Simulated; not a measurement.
# Al2ZnTe4Cr, a composed functional: a self-consistent calculation at fixed positions

Program: an electronic-structure code (development build), plane waves with its own PAW datasets. The cell is a crystal's, with a point defect. It was generated, and needn't be a real material.

## Input

Lengths are in Å, energies in eV and positions fractional. Keys for the starting density, mixing and convergence are left out.

```yaml
crystal:
  lattice:
    - [0.024672, 5.987092, -0.001773]
    - [6.211799, 0.024672, 0.137113]
    - [2.978596, 3.007688, -6.04519]
  atoms:
    - { symbol: Al, position: [0.536343, 0.53013, 0.980761] }
    - { symbol: Zn, position: [0.02178, 0.022303, 0.018884] }
    - { symbol: Al, position: [0.745998, 0.22891, 0.509709] }
    - { symbol: Te, position: [0.403996, 0.368488, 0.760436] }
    - { symbol: Te, position: [0.628695, 0.127828, 0.244922] }
    - { symbol: Te, position: [0.894947, 0.897051, 0.744749] }
    - { symbol: Te, position: [0.088578, 0.624365, 0.248274] }
    - { symbol: Cr, position: [0.518542, 0.535522, 0.33928] }
kpoints:
  mp_grid: { grid: [4, 3, 3], shift: [0.5, 0.5, 0.0] }
magnetization:
  spin_polarized: false
scf:
  occupations: { method: fermi_dirac }
  lower_state_search: "off"
hamiltonian:
  pseudopotentials: { kind: paw }
  xc: { exchange: r2scan, correlation: pbesol }
basis:
  ecutwfc: 500
```

## Result

- Free energy: -35818.5347 eV per cell, -4477.3168 eV per atom (its zero depends on the PAW datasets)
- Energy extrapolated to zero smearing: -35818.4924 eV per cell
- Valence electrons: 96
- k-points at the start of the run: 18
- Spin: not polarised

Electrons near each atom are the smooth valence density's integral over a sphere (radii in Å: Al 1.40, Zn 1.40, Te 1.40, Cr 1.40). The spheres may overlap, only waves up to 11 Å⁻¹ are summed, and the values aren't ionic charges.

| Atom | Electrons |
|---|---|
| Al 1 | 2.09 |
| Zn 2 | 11.31 |
| Al 3 | 2.25 |
| Te 4 | 14.34 |
| Te 5 | 14.26 |
| Te 6 | 14.22 |
| Te 7 | 14.23 |
| Cr 8 | 13.13 |

Long-wave Fourier components of the smooth valence density, as its integral over the cell times exp(-iG·r), in electrons:

| h k l | d, Å | Re | Im |
|---|---|---|---|
| 0 0 1 | 6.108 | 5.02 | -11.6 |
| 0 1 0 | 5.637 | -1.64 | -2.20 |
| 0 1 1 | 5.436 | 17.7 | 8.49 |
| 1 0 1 | 5.378 | 16.7 | 2.30 |
| 1 0 0 | 5.374 | -1.70 | 5.24 |
| 1 1 1 | 4.327 | 0.28 | -3.38 |
| 1 -1 0 | 4.292 | 20.9 | -3.92 |
| 1 1 0 | 3.583 | 22.7 | 36.4 |
| 1 -1 1 | 3.565 | 5.81 | 32.0 |
| 1 1 2 | 3.481 | 6.14 | -35.9 |
| 0 1 -1 | 3.477 | 9.87 | -11.4 |
| 1 -1 -1 | 3.460 | 4.20 | -32.6 |
| 1 0 2 | 3.369 | 11.1 | -16.0 |
| 1 0 -1 | 3.366 | 10.2 | -8.19 |

This state isn't known to be the ground state.
